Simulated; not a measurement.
# Se4CrMn2, r2SCAN +U with spin-orbit coupling: a self-consistent calculation at fixed positions

Program: an electronic-structure code (development build), plane waves with its own PAW datasets. The cell is a known structure type with other elements put in, then strained and with its atoms displaced. It was generated, and needn't be a real material.

## Input

Lengths are in Å, energies in eV and positions fractional. Keys for the starting density, mixing and convergence are left out.

```yaml
crystal:
  lattice:
    - [-0.016119, 3.459656, -0.001921]
    - [3.981884, -1.751262, 5.453923]
    - [2.98193, -0.011048, -5.410629]
  atoms:
    - { symbol: Se, position: [0.617567, 0.328107, 0.96816] }
    - { symbol: Se, position: [0.384331, 0.768325, 0.095405] }
    - { symbol: Cr, position: [0.995414, 0.9834, 0.954083], spin: 3, spin_axis: [0.48267, -0.00179, -0.8758] }
    - { symbol: Se, position: [0.910428, 0.760512, 0.592009] }
    - { symbol: Se, position: [0.082675, 0.238346, 0.430579] }
    - { symbol: Mn, position: [0.307201, 0.603443, 0.418551], spin: -4.5, spin_axis: [0.48267, -0.00179, -0.8758] }
    - { symbol: Mn, position: [0.668115, 0.472303, 0.683673], spin: 4.5, spin_axis: [0.48267, -0.00179, -0.8758] }
kpoints:
  mp_grid: { grid: [5, 3, 3], shift: [0.5, 0.0, 0.0] }
magnetization:
  noncollinear: true
  spin_orbit: true
scf:
  occupations: { method: fermi_dirac }
hamiltonian:
  pseudopotentials: { kind: paw_fr }
  xc: r2scan
  hubbard:
    projectors: all-electron-ortho-atomic
    sites:
      - { species: Cr, l: d, u: 3.94, j: 0.53 }
      - { species: Mn, l: d, u: 6.81, j: 0.9 }
basis:
  ecutwfc: 500
```

## Result

- Free energy: -33081.5044 eV per cell, -4725.9292 eV per atom (its zero depends on the PAW datasets)
- Energy extrapolated to zero smearing: -33081.4610 eV per cell
- Valence electrons: 108
- k-points at the start of the run: 45
- Spin: spinor wavefunctions
- Total spin moment of the cell: about (1.1, 0.0, -2.1) μB

Electrons near each atom are the smooth valence density's integral over a sphere (radii in Å: Se 1.40, Cr 1.40, Mn 1.40). The spheres may overlap, only waves up to 11 Å⁻¹ are summed, and the values aren't ionic charges. The spin moments are the program's own, under a smooth weight round each atom that overlaps its neighbours', so an atom can show some of a neighbour's spin and they needn't add up to the total.

| Atom | Electrons | Spin moment (x, y, z), μB |
|---|---|---|
| Se 1 | 15.07 | -0.13, 0.00, 0.24 |
| Se 2 | 15.04 | -0.14, 0.00, 0.26 |
| Cr 3 | 13.37 | 1.52, -0.01, -2.75 |
| Se 4 | 16.31 | -0.08, 0.00, 0.15 |
| Se 5 | 15.29 | -0.06, 0.00, 0.10 |
| Mn 6 | 15.04 | -1.93, 0.01, 3.50 |
| Mn 7 | 14.58 | 1.92, -0.01, -3.48 |

Eigenvalues of the Hubbard occupation matrices (spin and orbital together):

- Cr 3 3d: 0.04 0.06 0.08 0.13 0.25 0.52 0.77 0.98 0.98 0.99
- Mn 6 3d: 0.04 0.07 0.08 0.14 0.19 0.97 0.98 0.99 0.99 0.99
- Mn 7 3d: 0.03 0.05 0.08 0.12 0.18 0.95 0.97 0.98 0.99 0.99

Long-wave Fourier components of the smooth valence density, as its integral over the cell times exp(-iG·r), in electrons:

| h k l | d, Å | Re | Im |
|---|---|---|---|
| 0 1 0 | 6.112 | -14.6 | 8.65 |
| 0 0 1 | 5.596 | -4.34 | 5.66 |
| 0 1 -1 | 5.429 | 16.6 | 0.97 |
| 0 1 1 | 3.461 | 18.0 | -8.40 |
| 0 2 -1 | 3.343 | 18.1 | 7.32 |
| 1 -1 0 | 3.336 | 12.3 | -3.93 |
| 1 0 0 | 3.321 | 3.43 | 0.13 |
| 0 1 -2 | 3.087 | -18.6 | -4.65 |
| 0 2 0 | 3.056 | -17.1 | 7.08 |
| 1 0 -1 | 3.022 | 7.25 | 2.41 |
| 1 -1 1 | 3.014 | 18.7 | 1.75 |
| 0 0 2 | 2.798 | 30.4 | -1.25 |
| 1 -1 -1 | 2.738 | -36.6 | -21.5 |
| 1 0 1 | 2.715 | -38.1 | 9.51 |

This state isn't known to be the ground state.
